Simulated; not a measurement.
# K3MgTa2O9, a composed functional: a self-consistent calculation at fixed positions

Program: an electronic-structure code (development build), plane waves with its own PAW datasets. The cell is a known structure type with other elements put in, at an estimated volume. It was generated, and needn't be a real material.

## Input

Lengths are in Å, energies in eV and positions fractional. Keys for the starting density, mixing and convergence are left out.

```yaml
crystal:
  lattice:
    - [5.736207, 0.0, 0.0]
    - [-2.868099, 4.9677, 0.0]
    - [0.0, 0.0, 7.047512]
  atoms:
    - { symbol: K, position: [0.33333, 0.66667, 0.665] }
    - { symbol: K, position: [0.66667, 0.33333, 0.335] }
    - { symbol: K, position: [0.0, 0.0, 0.0] }
    - { symbol: Mg, position: [0.0, 0.0, 0.5] }
    - { symbol: Ta, position: [0.33333, 0.66667, 0.1776] }
    - { symbol: Ta, position: [0.66667, 0.33333, 0.8224] }
    - { symbol: O, position: [0.5, 0.0, 0.0] }
    - { symbol: O, position: [0.0, 0.5, 0.0] }
    - { symbol: O, position: [0.5, 0.5, 0.0] }
    - { symbol: O, position: [0.17082, 0.34164, 0.32515] }
    - { symbol: O, position: [0.65836, 0.82918, 0.32515] }
    - { symbol: O, position: [0.17082, 0.82918, 0.32515] }
    - { symbol: O, position: [0.34164, 0.17082, 0.67485] }
    - { symbol: O, position: [0.82918, 0.65836, 0.67485] }
    - { symbol: O, position: [0.82918, 0.17082, 0.67485] }
kpoints:
  mp_grid: { grid: [4, 4, 3], shift: [0.0, 0.0, 0.5] }
magnetization:
  spin_polarized: false
scf:
  occupations: { method: fermi_dirac }
  lower_state_search: "off"
hamiltonian:
  pseudopotentials: { kind: paw }
  xc: { exchange: { rpbe: 0.28, slater: 0.72 }, correlation: pbe }
basis:
  ecutwfc: 420
```

## Result

- Free energy: -30763.2674 eV per cell, -2050.8845 eV per atom (its zero depends on the PAW datasets)
- Energy extrapolated to zero smearing: -30763.0860 eV per cell
- Valence electrons: 117
- k-points at the start of the run: 9
- Spin: not polarised

Electrons near each atom are the smooth valence density's integral over a sphere (radii in Å: K 1.40, Mg 1.40, Ta 1.40, O 0.95). The spheres may overlap, only waves up to 11 Å⁻¹ are summed, and the values aren't ionic charges.

| Atom | Electrons |
|---|---|
| K 1 | 7.89 |
| K 2 | 7.89 |
| K 3 | 7.90 |
| Mg 4 | 9.57 |
| Ta 5 | 11.99 |
| Ta 6 | 11.99 |
| O 7 | 5.61 |
| O 8 | 5.61 |
| O 9 | 5.61 |
| O 10 | 5.60 |
| O 11 | 5.60 |
| O 12 | 5.60 |
| O 13 | 5.60 |
| O 14 | 5.60 |
| O 15 | 5.60 |

Long-wave Fourier components of the smooth valence density, as its integral over the cell times exp(-iG·r), in electrons:

| h k l | d, Å | Re | Im |
|---|---|---|---|
| 0 0 1 | 7.048 | 2.00 | 0.00 |
| 1 0 0 | 4.968 | -2.10 | 0.00 |
| 0 1 0 | 4.968 | -2.10 | 0.00 |
| 1 -1 0 | 4.968 | -2.10 | 0.00 |
| 1 0 1 | 4.060 | -21.4 | 0.00 |
| 1 0 -1 | 4.060 | 2.99 | 0.00 |
| 1 -1 1 | 4.060 | 2.99 | 0.00 |
| 1 -1 -1 | 4.060 | -21.4 | 0.00 |
| 0 1 1 | 4.060 | 2.99 | 0.00 |
| 0 1 -1 | 4.060 | -21.4 | 0.00 |
| 0 0 2 | 3.524 | -4.10 | 0.00 |
| 1 0 2 | 2.874 | 2.30 | 0.00 |
| 1 0 -2 | 2.874 | 20.8 | 0.00 |
| 1 -1 2 | 2.874 | 20.8 | 0.00 |

This state isn't known to be the ground state.
